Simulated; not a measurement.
# ZnTa2, PBEsol: a self-consistent calculation at fixed positions

Program: an electronic-structure code (development build), plane waves with its own PAW datasets. The cell is a known structure type with other elements put in, at an estimated volume. It was generated, and needn't be a real material.

## Input

Lengths are in Å, energies in eV and positions fractional. Keys for the starting density, mixing and convergence are left out.

```yaml
crystal:
  lattice:
    - [3.31958, 0.0, 0.0]
    - [-1.65979, 2.874841, 0.0]
    - [0.0, -1.916558, 5.28705]
  atoms:
    - { symbol: Zn, position: [0.0, 0.0, 0.0] }
    - { symbol: Ta, position: [0.25, 0.5, 0.75] }
    - { symbol: Ta, position: [0.75, 0.5, 0.25] }
kpoints:
  mp_grid: { grid: [6, 7, 4], shift: [0.0, 0.5, 0.0] }
magnetization:
  spin_polarized: false
scf:
  occupations: { method: fermi_dirac, width: 0.0349 }
  lower_state_search: "off"
hamiltonian:
  pseudopotentials: { kind: paw }
  xc: pbesol
basis:
  ecutwfc: 420
```

## Result

- Free energy: -22889.7701 eV per cell, -7629.9234 eV per atom (its zero depends on the PAW datasets)
- Energy extrapolated to zero smearing: -22889.7672 eV per cell
- Valence electrons: 38
- k-points at the start of the run: 86
- Spin: not polarised

Electrons near each atom are the smooth valence density's integral over a sphere (radii in Å: Zn 1.40, Ta 1.40). The spheres may overlap, only waves up to 11 Å⁻¹ are summed, and the values aren't ionic charges.

| Atom | Electrons |
|---|---|
| Zn 1 | 12.97 |
| Ta 2 | 11.29 |
| Ta 3 | 11.29 |

Long-wave Fourier components of the smooth valence density, as its integral over the cell times exp(-iG·r), in electrons:

| h k l | d, Å | Re | Im |
|---|---|---|---|
| 0 0 1 | 5.287 | 10.6 | 0.00 |
| 0 1 -1 | 2.829 | 8.13 | 0.00 |
| 1 0 0 | 2.829 | 8.12 | 0.00 |
| 1 -1 0 | 2.829 | 8.13 | 0.00 |
| 0 1 0 | 2.703 | -3.48 | 0.00 |
| 1 0 -1 | 2.703 | -3.48 | 0.00 |
| 1 -1 1 | 2.703 | -3.48 | 0.00 |
| 0 0 2 | 2.643 | -3.22 | 0.00 |
| 0 1 -2 | 2.328 | 16.1 | 0.00 |
| 1 0 1 | 2.328 | 16.1 | 0.00 |
| 1 -1 -1 | 2.328 | 16.1 | 0.00 |
| 0 1 1 | 2.130 | 6.49 | 0.00 |
| 1 0 -2 | 2.130 | 6.49 | 0.00 |
| 1 -1 2 | 2.130 | 6.49 | 0.00 |

This state isn't known to be the ground state.
